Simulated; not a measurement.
# CdSbS4Li2, r2SCAN: a self-consistent calculation at fixed positions

Program: an electronic-structure code (development build), plane waves with its own PAW datasets. The cell is a known structure type with other elements put in, at an estimated volume, with no exact symmetry. It was generated, and needn't be a real material.

## Input

Lengths are in Å, energies in eV and positions fractional. Keys for the starting density, mixing and convergence are left out.

```yaml
crystal:
  lattice:
    - [-3.3110915, 3.21613401, 4.0834168]
    - [3.10066636, -3.1999077, 3.89291955]
    - [3.38036377, 3.26917997, -4.06977803]
  atoms:
    - { symbol: Cd, position: [0.00076, 0.991746, 0.996907] }
    - { symbol: Sb, position: [0.498104, 0.496672, 0.998787] }
    - { symbol: S, position: [0.461063, 0.463451, 0.600162] }
    - { symbol: S, position: [0.53071, 0.1372, 0.007136] }
    - { symbol: S, position: [0.856737, 0.86537, 0.399634] }
    - { symbol: S, position: [0.137331, 0.537626, 0.004491] }
    - { symbol: Li, position: [0.75295, 0.252881, 0.503445] }
    - { symbol: Li, position: [0.247235, 0.745803, 0.496107] }
kpoints:
  mp_grid: { grid: [4, 4, 4], shift: [0.0, 0.5, 0.0] }
magnetization:
  spin_polarized: false
scf:
  occupations: { method: gaussian, width: 0.0419 }
  lower_state_search: "off"
hamiltonian:
  pseudopotentials: { kind: paw }
  xc: r2scan
basis:
  ecutwfc: 500
```

## Result

- Free energy: -18805.3963 eV per cell, -2350.6745 eV per atom (its zero depends on the PAW datasets)
- Energy extrapolated to zero smearing: -18805.3956 eV per cell
- Valence electrons: 65
- k-points at the start of the run: 32
- Spin: not polarised

Electrons near each atom are the smooth valence density's integral over a sphere (radii in Å: Cd 1.40, Sb 1.40, S 1.32, Li 1.40). The spheres may overlap, only waves up to 11 Å⁻¹ are summed, and the values aren't ionic charges.

| Atom | Electrons |
|---|---|
| Cd 1 | 18.53 |
| Sb 2 | 13.62 |
| S 3 | 5.41 |
| S 4 | 5.52 |
| S 5 | 5.48 |
| S 6 | 5.43 |
| Li 7 | 2.86 |
| Li 8 | 2.82 |

Long-wave Fourier components of the smooth valence density, as its integral over the cell times exp(-iG·r), in electrons:

| h k l | d, Å | Re | Im |
|---|---|---|---|
| 1 0 -1 | 5.162 | 2.28 | -0.90 |
| 1 0 0 | 5.042 | 2.20 | -0.33 |
| 0 1 -1 | 5.017 | 2.39 | 0.48 |
| 0 1 0 | 4.897 | 2.26 | 0.60 |
| 0 0 1 | 4.631 | 25.2 | 0.07 |
| 1 -1 0 | 4.532 | 25.0 | -0.86 |
| 1 1 -1 | 3.984 | 14.8 | 0.43 |
| 1 -1 1 | 3.242 | 17.7 | -0.70 |
| 1 -1 -1 | 3.236 | 17.6 | -1.69 |
| 1 1 -2 | 3.074 | 25.4 | 9.11 |
| 2 0 -1 | 3.055 | 26.2 | -8.99 |
| 1 1 0 | 2.969 | 25.1 | 9.38 |
| 0 2 -1 | 2.933 | 25.1 | -6.78 |
| 1 0 -2 | 2.784 | 5.74 | -5.25 |

This state isn't known to be the ground state.
